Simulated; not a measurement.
# As2Rb4I12Cl, PBE: a self-consistent calculation at fixed positions

Program: an electronic-structure code (development build), plane waves with its own PAW datasets. The cell is a crystal's, with a point defect. It was generated, and needn't be a real material.

## Input

Lengths are in Å, energies in eV and positions fractional. Keys for the starting density, mixing and convergence are left out.

```yaml
crystal:
  lattice:
    - [-5.755444, -0.024045, 5.772878]
    - [5.940164, -0.048177, 5.957598]
    - [-0.024132, 11.63641, -0.072222]
  atoms:
    - { symbol: As, position: [0.98906, 0.999488, 0.002449] }
    - { symbol: As, position: [0.510603, 0.494727, 0.494702] }
    - { symbol: Rb, position: [0.995526, 0.508178, 0.249311] }
    - { symbol: Rb, position: [0.48724, 0.981191, 0.760277] }
    - { symbol: Rb, position: [0.00346, 0.510771, 0.755825] }
    - { symbol: Rb, position: [0.503385, 0.005247, 0.265529] }
    - { symbol: I, position: [0.270252, 0.745967, 0.500569] }
    - { symbol: I, position: [0.778769, 0.217688, 0.016562] }
    - { symbol: I, position: [0.002429, 0.983631, 0.247624] }
    - { symbol: I, position: [0.503239, 0.500893, 0.719809] }
    - { symbol: I, position: [0.245365, 0.731707, 0.997123] }
    - { symbol: I, position: [0.730439, 0.286399, 0.495492] }
    - { symbol: I, position: [0.981891, 0.007396, 0.763035] }
    - { symbol: I, position: [0.512158, 0.470765, 0.270028] }
    - { symbol: I, position: [0.228278, 0.244312, 0.004687] }
    - { symbol: I, position: [0.737137, 0.746544, 0.504867] }
    - { symbol: I, position: [0.244909, 0.265067, 0.495651] }
    - { symbol: I, position: [0.760533, 0.751978, 0.000494] }
    - { symbol: Cl, position: [0.009105, 0.987141, 0.490053] }
kpoints:
  mp_grid: { grid: [3, 2, 2], shift: [0.5, 0.5, 0.5] }
magnetization:
  spin_polarized: false
scf:
  occupations: { method: gaussian, width: 0.0383 }
  lower_state_search: "off"
hamiltonian:
  pseudopotentials: { kind: paw }
  xc: pbe
basis:
  ecutwfc: 420
```

## Result

- Free energy: -114027.5013 eV per cell, -6001.4474 eV per atom (its zero depends on the PAW datasets)
- Energy extrapolated to zero smearing: -114027.4938 eV per cell
- Valence electrons: 277
- k-points at the start of the run: 6
- Spin: not polarised

Electrons near each atom are the smooth valence density's integral over a sphere (radii in Å: As 1.40, Rb 1.40, I 1.40, Cl 1.28). The spheres may overlap, only waves up to 11 Å⁻¹ are summed, and the values aren't ionic charges.

| Atom | Electrons |
|---|---|
| As 1 | 13.85 |
| As 2 | 14.03 |
| Rb 3 | 7.43 |
| Rb 4 | 7.43 |
| Rb 5 | 7.42 |
| Rb 6 | 7.42 |
| I 7 | 15.05 |
| I 8 | 15.14 |
| I 9 | 15.04 |
| I 10 | 15.12 |
| I 11 | 15.06 |
| I 12 | 15.14 |
| I 13 | 15.06 |
| I 14 | 15.13 |
| I 15 | 15.07 |
| I 16 | 15.05 |
| I 17 | 15.03 |
| I 18 | 15.08 |
| Cl 19 | 6.08 |

Long-wave Fourier components of the smooth valence density, as its integral over the cell times exp(-iG·r), in electrons:

| h k l | d, Å | Re | Im |
|---|---|---|---|
| 0 0 1 | 11.636 | -10.1 | -3.60 |
| 0 1 0 | 8.412 | 2.82 | 0.61 |
| 1 0 0 | 8.152 | 8.10 | 3.84 |
| 0 1 -1 | 6.855 | 39.7 | 0.80 |
| 0 1 1 | 6.780 | 28.9 | -0.16 |
| 1 0 -1 | 6.695 | 37.3 | 0.53 |
| 1 0 1 | 6.658 | 39.3 | -0.50 |
| 1 1 0 | 5.863 | 62.5 | 1.35 |
| 1 -1 0 | 5.846 | 63.6 | 2.03 |
| 0 0 2 | 5.818 | 63.8 | 1.25 |
| 1 1 -1 | 5.262 | -11.9 | 7.63 |
| 1 -1 1 | 5.231 | -15.8 | 11.0 |
| 1 -1 -1 | 5.215 | -0.90 | 10.5 |
| 1 1 1 | 5.210 | -5.23 | 3.55 |

This state isn't known to be the ground state.
